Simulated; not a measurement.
# F6MgPd, a composed functional: a self-consistent calculation at fixed positions

Program: an electronic-structure code (development build), plane waves with its own PAW datasets. The cell is strained, with displaced atoms. It was generated, and needn't be a real material.

## Input

Lengths are in Å, energies in eV and positions fractional. Keys for the starting density, mixing and convergence are left out.

```yaml
crystal:
  lattice:
    - [2.50871, 4.305099, 0.006265]
    - [-2.499241, 4.299632, -0.033749]
    - [0.032947, -2.882561, 4.43918]
  atoms:
    - { symbol: F, position: [0.243058, 0.624532, 0.781936] }
    - { symbol: F, position: [0.908075, 0.248411, 0.781792] }
    - { symbol: F, position: [0.620596, 0.911767, 0.768377] }
    - { symbol: F, position: [0.758828, 0.378125, 0.226775] }
    - { symbol: F, position: [0.093863, 0.750753, 0.227783] }
    - { symbol: F, position: [0.384945, 0.088886, 0.225331] }
    - { symbol: Mg, position: [0.496782, 0.506097, 0.50145] }
    - { symbol: Pd, position: [0.997128, 0.001159, 0.997141] }
kpoints:
  mp_grid: { grid: [4, 5, 4], shift: [0.5, 0.5, 0.0] }
magnetization:
  spin_polarized: false
scf:
  occupations: { method: fermi_dirac, width: 0.0438 }
  lower_state_search: "off"
hamiltonian:
  pseudopotentials: { kind: paw }
  xc: { exchange: { rpbe: 0.49, slater: 0.51 }, correlation: lda }
basis:
  ecutwfc: 420
```

## Result

- Free energy: -13695.0856 eV per cell, -1711.8857 eV per atom (its zero depends on the PAW datasets)
- Energy extrapolated to zero smearing: -13695.0856 eV per cell
- Valence electrons: 70
- k-points at the start of the run: 40
- Spin: not polarised

Electrons near each atom are the smooth valence density's integral over a sphere (radii in Å: F 0.96, Mg 1.40, Pd 1.40). The spheres may overlap, only waves up to 11 Å⁻¹ are summed, and the values aren't ionic charges.

| Atom | Electrons |
|---|---|
| F 1 | 6.78 |
| F 2 | 6.76 |
| F 3 | 6.77 |
| F 4 | 6.77 |
| F 5 | 6.74 |
| F 6 | 6.74 |
| Mg 7 | 9.34 |
| Pd 8 | 18.85 |

Long-wave Fourier components of the smooth valence density, as its integral over the cell times exp(-iG·r), in electrons:

| h k l | d, Å | Re | Im |
|---|---|---|---|
| 0 0 1 | 4.429 | 12.0 | 0.20 |
| 1 0 0 | 4.132 | 7.58 | 0.17 |
| 1 1 -1 | 4.101 | 7.92 | -0.15 |
| 0 1 0 | 4.091 | 7.48 | 0.26 |
| 0 1 -1 | 3.653 | 22.9 | -0.97 |
| 1 0 -1 | 3.611 | 23.5 | -0.08 |
| 1 1 0 | 3.601 | 23.0 | 0.10 |
| 1 0 1 | 2.650 | 15.0 | 0.24 |
| 1 1 -2 | 2.638 | 15.0 | -1.47 |
| 0 1 1 | 2.613 | 14.3 | -0.25 |
| 1 -1 0 | 2.504 | 1.14 | 0.70 |
| 2 1 -1 | 2.491 | 2.45 | 0.50 |
| 1 2 -1 | 2.486 | 2.34 | -0.46 |
| 0 1 -2 | 2.282 | 1.52 | 0.18 |

This state isn't known to be the ground state.
